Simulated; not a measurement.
# H4Rb2N2, a composed functional: a self-consistent calculation at fixed positions

Program: an electronic-structure code (development build), plane waves with its own PAW datasets. The cell is a known structure type with other elements put in, at an estimated volume. It was generated, and needn't be a real material.

## Input

Lengths are in Å, energies in eV and positions fractional. Keys for the starting density, mixing and convergence are left out.

```yaml
crystal:
  lattice:
    - [4.763012, 0.0, 0.0]
    - [0.0, 4.054688, 0.0]
    - [-0.653143, 0.0, 6.430108]
  atoms:
    - { symbol: H, position: [0.29, 0.04, 0.88] }
    - { symbol: H, position: [0.71, 0.54, 0.12] }
    - { symbol: H, position: [0.71, 0.96, 0.12] }
    - { symbol: H, position: [0.29, 0.46, 0.88] }
    - { symbol: Rb, position: [0.228, 0.25, 0.295] }
    - { symbol: Rb, position: [0.772, 0.75, 0.705] }
    - { symbol: "N", position: [0.289, 0.25, 0.778] }
    - { symbol: "N", position: [0.711, 0.75, 0.222] }
kpoints:
  mp_grid: { grid: [3, 3, 2], shift: [0, 0, 0] }
magnetization:
  spin_polarized: false
scf:
  occupations: { method: fermi_dirac }
hamiltonian:
  pseudopotentials: { kind: paw }
  xc: { preset: r2scan0, exx: 0.206 }
basis:
  ecutwfc: 500
```

## Result

The hybrid ran on the mesh above. Its free energy and density were then corrected to a 4×5×3 mesh, by adding the change that an r2SCAN run showed between the two meshes.

- Free energy: -7391.3045 eV per cell, -923.9131 eV per atom (its zero depends on the PAW datasets)
- Valence electrons: 32
- k-points at the start of the run: 8
- Spin: not polarised

Electrons near each atom are the smooth valence density's integral over a sphere (radii in Å: H 0.66, Rb 1.40, N 1.02). The spheres may overlap, only waves up to 11 Å⁻¹ are summed, and the values aren't ionic charges.

| Atom | Electrons |
|---|---|
| H 1 | 0.88 |
| H 2 | 0.88 |
| H 3 | 0.88 |
| H 4 | 0.88 |
| Rb 5 | 7.46 |
| Rb 6 | 7.46 |
| N 7 | 5.08 |
| N 8 | 5.08 |

Long-wave Fourier components of the smooth valence density, as its integral over the cell times exp(-iG·r), in electrons:

| h k l | d, Å | Re | Im |
|---|---|---|---|
| 0 0 1 | 6.430 | 0.09 | 0.00 |
| 1 0 0 | 4.739 | -1.22 | 0.00 |
| 1 0 -1 | 4.013 | -0.63 | 0.00 |
| 1 0 1 | 3.643 | -1.62 | 0.00 |
| 0 1 1 | 3.430 | -0.92 | 0.00 |
| 0 1 -1 | 3.430 | 0.92 | 0.00 |
| 0 0 2 | 3.215 | -14.7 | 0.00 |
| 1 1 0 | 3.081 | -16.3 | 0.00 |
| 1 -1 0 | 3.081 | 16.3 | 0.00 |
| 1 1 -1 | 2.852 | 3.43 | 0.00 |
| 1 -1 -1 | 2.852 | -3.43 | 0.00 |
| 1 0 -2 | 2.795 | -7.63 | 0.00 |
| 1 1 1 | 2.710 | -1.99 | 0.00 |
| 1 -1 1 | 2.710 | 1.99 | 0.00 |

This state isn't known to be the ground state.
